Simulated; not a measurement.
# F6TaCs2, r2SCAN: a self-consistent calculation at fixed positions

Program: an electronic-structure code (development build), plane waves with its own PAW datasets. The cell is a known structure type with other elements put in, at an estimated volume. It was generated, and needn't be a real material.

## Input

Lengths are in Å, energies in eV and positions fractional. Keys for the starting density, mixing and convergence are left out.

```yaml
crystal:
  lattice:
    - [0.0, 4.560104, 4.560104]
    - [4.560104, 0.0, 4.560104]
    - [4.560104, 4.560104, 0.0]
  atoms:
    - { symbol: F, position: [0.808, 0.192, 0.192] }
    - { symbol: F, position: [0.192, 0.808, 0.192] }
    - { symbol: F, position: [0.192, 0.808, 0.808] }
    - { symbol: F, position: [0.808, 0.192, 0.808] }
    - { symbol: F, position: [0.192, 0.192, 0.808] }
    - { symbol: F, position: [0.808, 0.808, 0.192] }
    - { symbol: Ta, position: [0.0, 0.0, 0.0] }
    - { symbol: Cs, position: [0.25, 0.25, 0.25] }
    - { symbol: Cs, position: [0.75, 0.75, 0.75] }
kpoints:
  mp_grid: { grid: [4, 4, 4], shift: [0.0, 0.0, 0.0] }
magnetization:
  spin_polarized: false
scf:
  occupations: { method: gaussian, width: 0.1175 }
  lower_state_search: "off"
hamiltonian:
  pseudopotentials: { kind: paw }
  xc: r2scan
basis:
  ecutwfc: 500
```

## Result

- Free energy: -26180.8452 eV per cell, -2908.9828 eV per atom (its zero depends on the PAW datasets)
- Energy extrapolated to zero smearing: -26180.8216 eV per cell
- Valence electrons: 73
- k-points at the start of the run: 8
- Spin: not polarised

Electrons near each atom are the smooth valence density's integral over a sphere (radii in Å: F 0.96, Ta 1.40, Cs 1.40). The spheres may overlap, only waves up to 11 Å⁻¹ are summed, and the values aren't ionic charges.

| Atom | Electrons |
|---|---|
| F 1 | 6.91 |
| F 2 | 6.91 |
| F 3 | 6.91 |
| F 4 | 6.91 |
| F 5 | 6.91 |
| F 6 | 6.91 |
| Ta 7 | 14.81 |
| Cs 8 | 6.69 |
| Cs 9 | 6.69 |

Long-wave Fourier components of the smooth valence density, as its integral over the cell times exp(-iG·r), in electrons:

| h k l | d, Å | Re | Im |
|---|---|---|---|
| 0 0 1 | 5.266 | 23.7 | 0.00 |
| 0 1 0 | 5.266 | 23.7 | 0.00 |
| 1 0 0 | 5.266 | 23.7 | 0.00 |
| 1 1 1 | 5.266 | 23.7 | 0.00 |
| 0 1 1 | 4.560 | 14.5 | 0.00 |
| 1 0 1 | 4.560 | 14.5 | 0.00 |
| 1 1 0 | 4.560 | 14.5 | 0.00 |
| 0 1 -1 | 3.224 | 8.24 | 0.00 |
| 1 0 -1 | 3.224 | 8.24 | 0.00 |
| 1 1 2 | 3.224 | 8.24 | 0.00 |
| 1 2 1 | 3.224 | 8.24 | 0.00 |
| 1 -1 0 | 3.224 | 8.24 | 0.00 |
| 2 1 1 | 3.224 | 8.24 | 0.00 |
| 0 1 2 | 2.750 | 4.07 | 0.00 |

This state isn't known to be the ground state.
